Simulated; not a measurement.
# C3OSH4F2, a composed functional: a self-consistent calculation at fixed positions

Program: an electronic-structure code (development build), plane waves with its own PAW datasets. The system is an isolated atom, molecule or cluster in a periodic box.

## Input

Lengths are in Å, energies in eV and positions fractional. Keys for the starting density, mixing and convergence are left out.

```yaml
crystal:
  lattice:
    - [11.236825, 0.0, 0.0]
    - [0.0, 12.133814, 0.0]
    - [0.0, 0.0, 11.407725]
  atoms:
    - { symbol: C, position: [0.45901067, 0.596693892, 0.611019545] }
    - { symbol: O, position: [0.484927806, 0.598835266, 0.494178541] }
    - { symbol: C, position: [0.515226856, 0.489537969, 0.456429605] }
    - { symbol: C, position: [0.426557177, 0.404929786, 0.447781072] }
    - { symbol: S, position: [0.655881987, 0.480321113, 0.431355769] }
    - { symbol: H, position: [0.535285159, 0.573872668, 0.661037223] }
    - { symbol: H, position: [0.424488612, 0.681320799, 0.642661001] }
    - { symbol: H, position: [0.39873921, 0.529216168, 0.633884441] }
    - { symbol: F, position: [0.430105469, 0.364775554, 0.338962777] }
    - { symbol: H, position: [0.344118013, 0.428829775, 0.476798941] }
    - { symbol: F, position: [0.466621813, 0.318679201, 0.520090461] }
kpoints:
  mp_grid: { grid: [1, 1, 1], shift: [0.0, 0.0, 0.0] }
magnetization:
  spin_polarized: false
scf:
  occupations: { method: cold, width: 0.041 }
  lower_state_search: "off"
hamiltonian:
  pseudopotentials: { kind: paw }
  xc: { exchange: { slater: 0.29, b88: 0.71 }, correlation: lyp }
basis:
  ecutwfc: 420
```

## Result

- Free energy: -3863.1642 eV per cell, -351.1967 eV per atom (its zero depends on the PAW datasets)
- Energy extrapolated to zero smearing: -3863.1642 eV per cell
- Valence electrons: 42
- k-points at the start of the run: 1
- Spin: not polarised

Electrons near each atom are the smooth valence density's integral over a sphere (radii in Å: C 1.06, O 0.95, S 1.32, H 0.66, F 0.96). The spheres may overlap, only waves up to 11 Å⁻¹ are summed, and the values aren't ionic charges.

| Atom | Electrons |
|---|---|
| C 1 | 4.87 |
| O 2 | 5.98 |
| C 3 | 4.67 |
| C 4 | 5.37 |
| S 5 | 5.60 |
| H 6 | 0.92 |
| H 7 | 0.80 |
| H 8 | 0.88 |
| F 9 | 6.85 |
| H 10 | 0.97 |
| F 11 | 6.78 |

Long-wave Fourier components of the smooth valence density, as its integral over the cell times exp(-iG·r), in electrons:

| h k l | d, Å | Re | Im |
|---|---|---|---|
| 0 1 0 | 12.134 | -31.0 | -7.90 |
| 0 0 1 | 11.408 | -34.4 | -5.31 |
| 1 0 0 | 11.237 | -36.0 | -3.95 |
| 0 1 1 | 8.311 | 18.5 | 10.4 |
| 0 1 -1 | 8.311 | 32.4 | 1.80 |
| 1 1 0 | 8.245 | 23.2 | 8.05 |
| 1 -1 0 | 8.245 | 28.8 | -5.26 |
| 1 0 1 | 8.005 | 29.7 | 6.21 |
| 1 0 -1 | 8.005 | 29.3 | -1.24 |
| 1 1 1 | 6.682 | -14.0 | -6.36 |
| 1 1 -1 | 6.682 | -24.6 | -5.10 |
| 1 -1 1 | 6.682 | -30.0 | -0.72 |
| 1 -1 -1 | 6.682 | -16.7 | 9.81 |
| 0 2 0 | 6.067 | 8.29 | 6.64 |

This state isn't known to be the ground state.
